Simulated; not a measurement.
# O8Be6Sr2, a composed functional: a self-consistent calculation at fixed positions

Program: an electronic-structure code (development build), plane waves with its own PAW datasets. The cell is a slab in vacuum. It was generated, and needn't be a real material.

## Input

Lengths are in Å, energies in eV and positions fractional. Keys for the starting density, mixing and convergence are left out.

```yaml
crystal:
  lattice:
    - [4.692644, 0.0, 0.0]
    - [0.003523, 9.118741, 0.0]
    - [0.0, 0.0, 11.964536]
  atoms:
    - { symbol: O, position: [0.741061, 0.248922, 0.28202] }
    - { symbol: O, position: [0.744675, 0.747053, 0.054199] }
    - { symbol: Be, position: [0.260602, 0.997849, 0.163821] }
    - { symbol: Be, position: [0.254989, 0.497719, 0.164635] }
    - { symbol: O, position: [0.58148, 0.002388, 0.168064] }
    - { symbol: O, position: [0.110078, 0.499971, 0.281503] }
    - { symbol: O, position: [0.089309, 0.001021, 0.050865] }
    - { symbol: O, position: [0.585053, 0.501762, 0.178715] }
    - { symbol: O, position: [0.094488, 0.994631, 0.281431] }
    - { symbol: O, position: [0.093277, 0.49716, 0.048701] }
    - { symbol: Sr, position: [0.749875, 0.24788, 0.044811] }
    - { symbol: Sr, position: [0.74441, 0.751347, 0.284697] }
    - { symbol: Be, position: [0.745141, 0.582707, 0.056802] }
    - { symbol: Be, position: [0.757492, 0.923949, 0.059009] }
    - { symbol: Be, position: [0.743556, 0.079217, 0.274995] }
    - { symbol: Be, position: [0.777105, 0.433665, 0.280913] }
kpoints:
  mp_grid: { grid: [4, 2, 1], shift: [0.0, 0.0, 0.0] }
magnetization:
  spin_polarized: false
scf:
  occupations: { method: fermi_dirac }
  lower_state_search: "off"
hamiltonian:
  pseudopotentials: { kind: paw }
  xc: { exchange: { b88: 0.36, pbe: 0.64 }, correlation: pbe }
basis:
  ecutwfc: 420
```

## Result

- Free energy: -12211.4999 eV per cell, -763.2187 eV per atom (its zero depends on the PAW datasets)
- Energy extrapolated to zero smearing: -12211.4997 eV per cell
- Valence electrons: 80
- k-points at the start of the run: 6
- Spin: not polarised

Electrons near each atom are the smooth valence density's integral over a sphere (radii in Å: O 0.95, Be 1.31, Sr 1.40). The spheres may overlap, only waves up to 11 Å⁻¹ are summed, and the values aren't ionic charges.

| Atom | Electrons |
|---|---|
| O 1 | 5.70 |
| O 2 | 5.76 |
| Be 3 | 4.51 |
| Be 4 | 4.46 |
| O 5 | 5.86 |
| O 6 | 5.70 |
| O 7 | 5.69 |
| O 8 | 5.81 |
| O 9 | 5.64 |
| O 10 | 5.65 |
| Sr 11 | 7.94 |
| Sr 12 | 7.96 |
| Be 13 | 3.28 |
| Be 14 | 3.24 |
| Be 15 | 3.43 |
| Be 16 | 3.28 |

Long-wave Fourier components of the smooth valence density, as its integral over the cell times exp(-iG·r), in electrons:

| h k l | d, Å | Re | Im |
|---|---|---|---|
| 0 0 1 | 11.964 | 30.5 | -53.5 |
| 0 1 0 | 9.119 | 0.09 | 0.13 |
| 0 1 1 | 7.253 | 1.36 | -1.10 |
| 0 1 -1 | 7.253 | -0.65 | -1.15 |
| 0 0 2 | 5.982 | -11.1 | -17.2 |
| 0 1 2 | 5.002 | 0.40 | -1.90 |
| 0 1 -2 | 5.002 | 0.56 | -0.69 |
| 1 0 0 | 4.693 | 8.56 | 18.9 |
| 0 2 0 | 4.559 | 13.0 | -0.23 |
| 1 0 1 | 4.369 | 15.4 | 4.78 |
| 1 0 -1 | 4.369 | -10.0 | 10.2 |
| 0 2 1 | 4.261 | 6.04 | -11.8 |
| 0 2 -1 | 4.261 | 6.05 | 10.8 |
| 1 1 0 | 4.173 | 0.20 | 0.45 |

This state isn't known to be the ground state.
